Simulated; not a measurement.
# Te2Li2K2Eu, PBE: a self-consistent calculation at fixed positions

Program: an electronic-structure code (development build), plane waves with its own PAW datasets. The cell is a crystal's, with a point defect. It was generated, and needn't be a real material.

## Input

Lengths are in Å, energies in eV and positions fractional. Keys for the starting density, mixing and convergence are left out.

```yaml
crystal:
  lattice:
    - [5.165262, 0.049949, 0.073861]
    - [0.049949, 5.03604, -0.063395]
    - [0.122524, -0.105162, 8.749683]
  atoms:
    - { symbol: Te, position: [0.989403, 0.517343, 0.787455] }
    - { symbol: Te, position: [0.5058, 0.082195, 0.217729] }
    - { symbol: Li, position: [0.983268, 0.48888, 0.356142] }
    - { symbol: Li, position: [0.472744, 0.995362, 0.625476] }
    - { symbol: K, position: [0.983509, 0.951738, 0.970789] }
    - { symbol: K, position: [0.468214, 0.505861, 0.990008] }
    - { symbol: Eu, position: [0.964491, 0.978223, 0.557408], spin: 7, spin_axis: [0.99985, 0.00967, 0.0143] }
kpoints:
  mp_grid: { grid: [4, 4, 2], shift: [0.0, 0.0, 0.0] }
magnetization:
  noncollinear: true
  spin_orbit: false
scf:
  occupations: { method: gaussian, width: 0.0409 }
hamiltonian:
  pseudopotentials: { kind: paw }
  xc: pbe
basis:
  ecutwfc: 420
```

## Result

- Free energy: -26212.0952 eV per cell, -3744.5850 eV per atom (its zero depends on the PAW datasets)
- Energy extrapolated to zero smearing: -26212.0939 eV per cell
- Valence electrons: 73
- k-points at the start of the run: 20
- Spin: spinor wavefunctions
- Total spin moment of the cell: about (8.9, 0.1, 0.1) μB

Electrons near each atom are the smooth valence density's integral over a sphere (radii in Å: Te 1.40, Li 1.40, K 1.40, Eu 1.40). The spheres may overlap, only waves up to 11 Å⁻¹ are summed, and the values aren't ionic charges. The spin moments are the program's own, under a smooth weight round each atom that overlaps its neighbours', so an atom can show some of a neighbour's spin and they needn't add up to the total.

| Atom | Electrons | Spin moment (x, y, z), μB |
|---|---|---|
| Te 1 | 14.27 | -0.01, 0.00, 0.00 |
| Te 2 | 14.11 | 0.02, 0.00, 0.00 |
| Li 3 | 2.34 | 0.14, 0.00, 0.00 |
| Li 4 | 2.57 | 0.30, 0.00, 0.00 |
| K 5 | 8.00 | 0.02, 0.00, 0.00 |
| K 6 | 7.95 | 0.01, 0.00, 0.00 |
| Eu 7 | 14.93 | 6.70, 0.07, 0.10 |

Long-wave Fourier components of the smooth valence density, as its integral over the cell times exp(-iG·r), in electrons:

| h k l | d, Å | Re | Im |
|---|---|---|---|
| 0 0 1 | 8.745 | 4.51 | 7.21 |
| 1 0 0 | 5.163 | 13.1 | 3.54 |
| 0 1 0 | 5.034 | 11.4 | -0.94 |
| 1 0 1 | 4.503 | -12.0 | 23.5 |
| 0 1 -1 | 4.411 | -4.51 | 13.7 |
| 1 0 -1 | 4.391 | -9.96 | -28.8 |
| 0 0 2 | 4.372 | -0.74 | -4.51 |
| 0 1 1 | 4.316 | -21.2 | -14.3 |
| 1 1 0 | 3.641 | -2.41 | 12.7 |
| 1 -1 0 | 3.569 | -1.71 | -6.04 |
| 1 0 2 | 3.385 | 8.34 | 7.14 |
| 1 1 1 | 3.364 | 2.47 | 4.62 |
| 1 1 -1 | 3.359 | -3.67 | -2.25 |
| 1 -1 1 | 3.348 | -3.90 | 2.44 |

This state isn't known to be the ground state.
